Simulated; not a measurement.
# ZnBr2, a composed functional: a self-consistent calculation at fixed positions

Program: an electronic-structure code (development build), plane waves with its own PAW datasets. The cell is strained, with displaced atoms. It was generated, and needn't be a real material.

## Input

Lengths are in Å, energies in eV and positions fractional. Keys for the starting density, mixing and convergence are left out.

```yaml
crystal:
  lattice:
    - [3.956644, 0.010091, 0.002767]
    - [-1.969583, 3.409798, -0.001871]
    - [-0.00142, -2.277455, 6.308572]
  atoms:
    - { symbol: Zn, position: [0.020698, 0.015847, 0.015976] }
    - { symbol: Br, position: [0.273759, 0.491491, 0.739737] }
    - { symbol: Br, position: [0.766767, 0.619727, 0.233134] }
kpoints:
  mp_grid: { grid: [5, 6, 3], shift: [0.5, 0.5, 0.5] }
magnetization:
  spin_polarized: false
scf:
  occupations: { method: gaussian, width: 0.0839 }
  lower_state_search: "off"
hamiltonian:
  pseudopotentials: { kind: paw }
  xc:
    exchange: { pbe: { weight: 1.0, kappa: 1.276, mu: 0.2348 } }
    correlation: pbe
basis:
  ecutwfc: 420
```

## Result

- Free energy: -8925.4539 eV per cell, -2975.1513 eV per atom (its zero depends on the PAW datasets)
- Energy extrapolated to zero smearing: -8925.4539 eV per cell
- Valence electrons: 26
- k-points at the start of the run: 45
- Spin: not polarised

Electrons near each atom are the smooth valence density's integral over a sphere (radii in Å: Zn 1.40, Br 1.40). The spheres may overlap, only waves up to 11 Å⁻¹ are summed, and the values aren't ionic charges.

| Atom | Electrons |
|---|---|
| Zn 1 | 10.93 |
| Br 2 | 6.01 |
| Br 3 | 6.12 |

Long-wave Fourier components of the smooth valence density, as its integral over the cell times exp(-iG·r), in electrons:

| h k l | d, Å | Re | Im |
|---|---|---|---|
| 0 0 1 | 6.308 | 10.9 | -0.97 |
| 1 0 0 | 3.377 | 8.61 | -1.12 |
| 1 -1 0 | 3.361 | 11.6 | 0.37 |
| 0 1 -1 | 3.361 | 6.19 | 1.24 |
| 1 0 -1 | 3.225 | 2.30 | 1.14 |
| 1 -1 1 | 3.214 | 3.08 | -2.90 |
| 0 1 0 | 3.212 | 3.01 | 1.22 |
| 0 0 2 | 3.154 | 2.28 | -2.79 |
| 1 0 1 | 2.779 | 12.7 | -2.06 |
| 0 1 -2 | 2.769 | 11.7 | -1.34 |
| 1 -1 -1 | 2.768 | 12.4 | 1.17 |
| 1 0 -2 | 2.541 | 7.42 | 0.59 |
| 1 -1 2 | 2.538 | 5.69 | -2.48 |
| 0 1 1 | 2.535 | 8.81 | -1.86 |

This state isn't known to be the ground state.
